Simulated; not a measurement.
# Ga2Na2Sb4K4, a composed functional: a self-consistent calculation at fixed positions

Program: an electronic-structure code (development build), plane waves with its own PAW datasets. The cell is a known structure type with other elements put in, at an estimated volume, with no exact symmetry. It was generated, and needn't be a real material.

## Input

Lengths are in Å, energies in eV and positions fractional. Keys for the starting density, mixing and convergence are left out.

```yaml
crystal:
  lattice:
    - [-0.12664953, 0.15440948, 6.72717607]
    - [7.1901691, 0.00341662, -0.13084425]
    - [3.66215264, 7.80521937, -3.25424059]
  atoms:
    - { symbol: Ga, position: [0.765274, 0.47579, 0.022006] }
    - { symbol: Ga, position: [0.221494, 0.500004, 0.00904] }
    - { symbol: Na, position: [0.260402, 0.985546, 0.016166] }
    - { symbol: Na, position: [0.771331, 0.996765, 0.989637] }
    - { symbol: Sb, position: [0.606554, 0.616824, 0.184073] }
    - { symbol: Sb, position: [0.417373, 0.378067, 0.809508] }
    - { symbol: Sb, position: [0.897568, 0.786938, 0.817046] }
    - { symbol: Sb, position: [0.067282, 0.21952, 0.151096] }
    - { symbol: K, position: [0.826516, 0.446176, 0.641255] }
    - { symbol: K, position: [0.195916, 0.587419, 0.363628] }
    - { symbol: K, position: [0.68114, 0.077677, 0.345068] }
    - { symbol: K, position: [0.338002, 0.925337, 0.640338] }
kpoints:
  mp_grid: { grid: [3, 3, 3], shift: [0.5, 0.5, 0.0] }
magnetization:
  spin_polarized: false
scf:
  occupations: { method: fermi_dirac }
  lower_state_search: "off"
hamiltonian:
  pseudopotentials: { kind: paw }
  xc: { exchange: r2scan, correlation: pbe }
basis:
  ecutwfc: 500
```

## Result

- Free energy: -42727.3141 eV per cell, -3560.6095 eV per atom (its zero depends on the PAW datasets)
- Energy extrapolated to zero smearing: -42727.3130 eV per cell
- Valence electrons: 140
- k-points at the start of the run: 14
- Spin: not polarised

Electrons near each atom are the smooth valence density's integral over a sphere (radii in Å: Ga 1.40, Na 1.40, Sb 1.40, K 1.40). The spheres may overlap, only waves up to 11 Å⁻¹ are summed, and the values aren't ionic charges.

| Atom | Electrons |
|---|---|
| Ga 1 | 12.20 |
| Ga 2 | 12.10 |
| Na 3 | 8.32 |
| Na 4 | 8.37 |
| Sb 5 | 13.21 |
| Sb 6 | 13.15 |
| Sb 7 | 13.28 |
| Sb 8 | 13.44 |
| K 9 | 7.85 |
| K 10 | 7.84 |
| K 11 | 7.82 |
| K 12 | 7.82 |

Long-wave Fourier components of the smooth valence density, as the integral over the cell of the density times exp(-iG·r), in electrons:

| h k l | d, Å | Re | Im |
|---|---|---|---|
| 0 0 1 | 7.875 | 45.5 | -1.22 |
| 0 1 1 | 6.543 | -17.6 | -2.28 |
| 0 1 0 | 6.532 | -21.3 | -0.01 |
| 1 0 0 | 6.283 | 3.36 | 4.27 |
| 1 0 -1 | 6.082 | 5.42 | 2.75 |
| 1 -1 -1 | 5.001 | -3.82 | -1.31 |
| 1 1 0 | 4.820 | -2.14 | -1.26 |
| 1 -1 0 | 4.284 | 13.2 | 0.28 |
| 0 1 2 | 4.244 | -5.30 | 0.94 |
| 0 1 -1 | 4.235 | -3.55 | -5.21 |
| 1 0 1 | 4.230 | 7.74 | 0.41 |
| 1 1 1 | 4.174 | -23.0 | -5.50 |
| 1 -1 -2 | 4.162 | -20.8 | 2.39 |
| 1 1 -1 | 4.050 | 18.9 | 0.72 |

This state isn't known to be the ground state.
